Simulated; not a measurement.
# SiH4, BLYP: a self-consistent calculation at fixed positions

Program: an electronic-structure code (development build), plane waves with its own PAW datasets. The system is an isolated atom, molecule or cluster in a periodic box.

## Input

Lengths are in Å, energies in eV and positions fractional. Keys for the starting density, mixing and convergence are left out.

```yaml
crystal:
  lattice:
    - [13.258479, 0.0, 0.0]
    - [0.0, 13.061322, 0.0]
    - [0.0, 0.0, 13.111386]
  atoms:
    - { symbol: Si, position: [0.517542303, 0.525711704, 0.491087273] }
    - { symbol: H, position: [0.512303946, 0.422013209, 0.449640249] }
    - { symbol: H, position: [0.533731905, 0.538911045, 0.579598192] }
    - { symbol: H, position: [0.415737767, 0.571315871, 0.47672239] }
    - { symbol: H, position: [0.584262233, 0.577986791, 0.420401808] }
kpoints:
  mp_grid: { grid: [1, 1, 1], shift: [0.0, 0.0, 0.0] }
magnetization:
  spin_polarized: false
scf:
  occupations: { method: cold, width: 0.1904 }
  lower_state_search: "off"
hamiltonian:
  pseudopotentials: { kind: paw }
  xc: blyp
basis:
  ecutwfc: 420
```

## Result

- Free energy: -702.1645 eV per cell, -140.4329 eV per atom (its zero depends on the PAW datasets)
- Energy extrapolated to zero smearing: -702.1645 eV per cell
- Valence electrons: 8
- k-points at the start of the run: 1
- Spin: not polarised

Electrons near each atom are the smooth valence density's integral over a sphere (radii in Å: Si 1.40, H 0.66). The spheres may overlap, only waves up to 11 Å⁻¹ are summed, and the values aren't ionic charges.

| Atom | Electrons |
|---|---|
| Si 1 | 4.38 |
| H 2 | 0.74 |
| H 3 | 0.93 |
| H 4 | 0.73 |
| H 5 | 0.75 |

Long-wave Fourier components of the smooth valence density, as its integral over the cell times exp(-iG·r), in electrons:

| h k l | d, Å | Re | Im |
|---|---|---|---|
| 1 0 0 | 13.258 | -7.34 | 0.66 |
| 0 0 1 | 13.111 | -7.35 | -0.70 |
| 0 1 0 | 13.061 | -7.24 | 1.28 |
| 1 0 1 | 9.323 | 6.86 | 0.05 |
| 1 0 -1 | 9.323 | 6.63 | -1.14 |
| 1 1 0 | 9.305 | 6.56 | -1.69 |
| 1 -1 0 | 9.305 | 6.74 | 0.48 |
| 0 1 1 | 9.253 | 6.72 | -0.58 |
| 0 1 -1 | 9.253 | 6.59 | -1.73 |
| 1 1 1 | 7.588 | -6.18 | 1.05 |
| 1 1 -1 | 7.588 | -5.95 | 1.91 |
| 1 -1 1 | 7.588 | -6.24 | -1.02 |
| 1 -1 -1 | 7.588 | -6.10 | 0.05 |
| 2 0 0 | 6.629 | 5.64 | -1.16 |

This state isn't known to be the ground state.
